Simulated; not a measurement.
# Ru16Al8Nb8, a composed functional: a self-consistent calculation at fixed positions

Program: an electronic-structure code (development build), plane waves with its own PAW datasets. The cell is disordered. It was generated, and needn't be a real material.

## Input

Lengths are in Å, energies in eV and positions fractional. Keys for the starting density, mixing and convergence are left out.

```yaml
crystal:
  lattice:
    - [8.775408, 1.681367, -0.242797]
    - [0.310918, 7.968921, -1.584313]
    - [-0.731114, -0.380734, 7.411527]
  atoms:
    - { symbol: Ru, position: [0.777553, 0.600727, 0.51981] }
    - { symbol: Ru, position: [0.825624, 0.012637, 0.832616] }
    - { symbol: Ru, position: [0.345315, 0.408973, 0.502216] }
    - { symbol: Ru, position: [0.372688, 0.161342, 0.2176] }
    - { symbol: Ru, position: [0.535475, 0.101282, 0.95135] }
    - { symbol: Ru, position: [0.596995, 0.591577, 0.130583] }
    - { symbol: Ru, position: [0.505325, 0.360412, 0.804304] }
    - { symbol: Ru, position: [0.874924, 0.630963, 0.225504] }
    - { symbol: Ru, position: [0.675947, 0.601729, 0.822713] }
    - { symbol: Ru, position: [0.908303, 0.013018, 0.288893] }
    - { symbol: Ru, position: [0.965736, 0.538129, 0.901093] }
    - { symbol: Ru, position: [0.675072, 0.880325, 0.137275] }
    - { symbol: Ru, position: [0.107977, 0.737216, 0.159458] }
    - { symbol: Ru, position: [0.462366, 0.780779, 0.652071] }
    - { symbol: Ru, position: [0.048365, 0.364465, 0.582815] }
    - { symbol: Ru, position: [0.219098, 0.557895, 0.799198] }
    - { symbol: Al, position: [0.218889, 0.130378, 0.925149] }
    - { symbol: Al, position: [0.529995, 0.530807, 0.403145] }
    - { symbol: Al, position: [0.782083, 0.877815, 0.459416] }
    - { symbol: Al, position: [0.814048, 0.321525, 0.67355] }
    - { symbol: Al, position: [0.018843, 0.697917, 0.588852] }
    - { symbol: Al, position: [0.080898, 0.852769, 0.88522] }
    - { symbol: Al, position: [0.590639, 0.012053, 0.637342] }
    - { symbol: Al, position: [0.164, 0.068277, 0.312386] }
    - { symbol: Nb, position: [0.101012, 0.365054, 0.240736] }
    - { symbol: Nb, position: [0.310082, 0.140389, 0.624359] }
    - { symbol: Nb, position: [0.049336, 0.012294, 0.628104] }
    - { symbol: Nb, position: [0.453035, 0.878696, 0.34428] }
    - { symbol: Nb, position: [0.799483, 0.329571, 0.230505] }
    - { symbol: Nb, position: [0.339665, 0.457589, 0.11005] }
    - { symbol: Nb, position: [0.364284, 0.80981, 0.975694] }
    - { symbol: Nb, position: [0.637963, 0.182612, 0.419408] }
kpoints:
  mp_grid: { grid: [2, 3, 3], shift: [0.0, 0.5, 0.0] }
magnetization:
  spin_polarized: false
scf:
  occupations: { method: fermi_dirac }
  lower_state_search: "off"
hamiltonian:
  pseudopotentials: { kind: paw }
  xc: { exchange: pbe, correlation: pbe }
basis:
  ecutwfc: 420
```

## Result

- Free energy: -134764.4238 eV per cell, -4211.3882 eV per atom (its zero depends on the PAW datasets)
- Energy extrapolated to zero smearing: -134763.8924 eV per cell
- Valence electrons: 384
- k-points at the start of the run: 10
- Spin: not polarised

Electrons near each atom are the smooth valence density's integral over a sphere (radii in Å: Ru 1.40, Al 1.40, Nb 1.40). The spheres may overlap, only waves up to 11 Å⁻¹ are summed, and the values aren't ionic charges.

| Atom | Electrons |
|---|---|
| Ru 1 | 15.49 |
| Ru 2 | 15.12 |
| Ru 3 | 15.41 |
| Ru 4 | 15.68 |
| Ru 5 | 15.30 |
| Ru 6 | 15.55 |
| Ru 7 | 15.19 |
| Ru 8 | 15.60 |
| Ru 9 | 15.32 |
| Ru 10 | 15.44 |
| Ru 11 | 15.25 |
| Ru 12 | 15.40 |
| Ru 13 | 15.23 |
| Ru 14 | 15.30 |
| Ru 15 | 15.42 |
| Ru 16 | 15.54 |
| Al 17 | 2.55 |
| Al 18 | 2.94 |
| Al 19 | 3.21 |
| Al 20 | 2.57 |
| Al 21 | 2.66 |
| Al 22 | 3.00 |
| Al 23 | 3.28 |
| Al 24 | 2.79 |
| Nb 25 | 11.60 |
| Nb 26 | 11.72 |
| Nb 27 | 11.56 |
| Nb 28 | 11.71 |
| Nb 29 | 11.41 |
| Nb 30 | 11.45 |
| Nb 31 | 11.49 |
| Nb 32 | 11.65 |

Long-wave Fourier components of the smooth valence density, as the integral over the cell of the density times exp(-iG·r), in electrons:

| h k l | d, Å | Re | Im |
|---|---|---|---|
| 1 0 0 | 8.676 | -22.5 | 10.6 |
| 0 1 0 | 7.715 | -27.0 | 7.83 |
| 0 0 1 | 7.201 | 11.4 | -13.0 |
| 1 1 0 | 6.450 | -38.4 | 13.2 |
| 0 1 -1 | 5.978 | -7.38 | 42.0 |
| 1 0 -1 | 5.777 | -28.8 | 16.6 |
| 1 1 -1 | 5.537 | 1.42 | 7.95 |
| 1 0 1 | 5.332 | 0.47 | -1.99 |
| 1 -1 0 | 5.261 | 8.73 | 3.51 |
| 0 1 1 | 4.757 | -3.27 | 15.5 |
| 1 -1 1 | 4.476 | -27.3 | -3.16 |
| 2 0 0 | 4.338 | 14.8 | 18.7 |
| 1 1 1 | 4.302 | 7.46 | 35.7 |
| 2 1 0 | 4.158 | 23.3 | 9.32 |

This state isn't known to be the ground state.
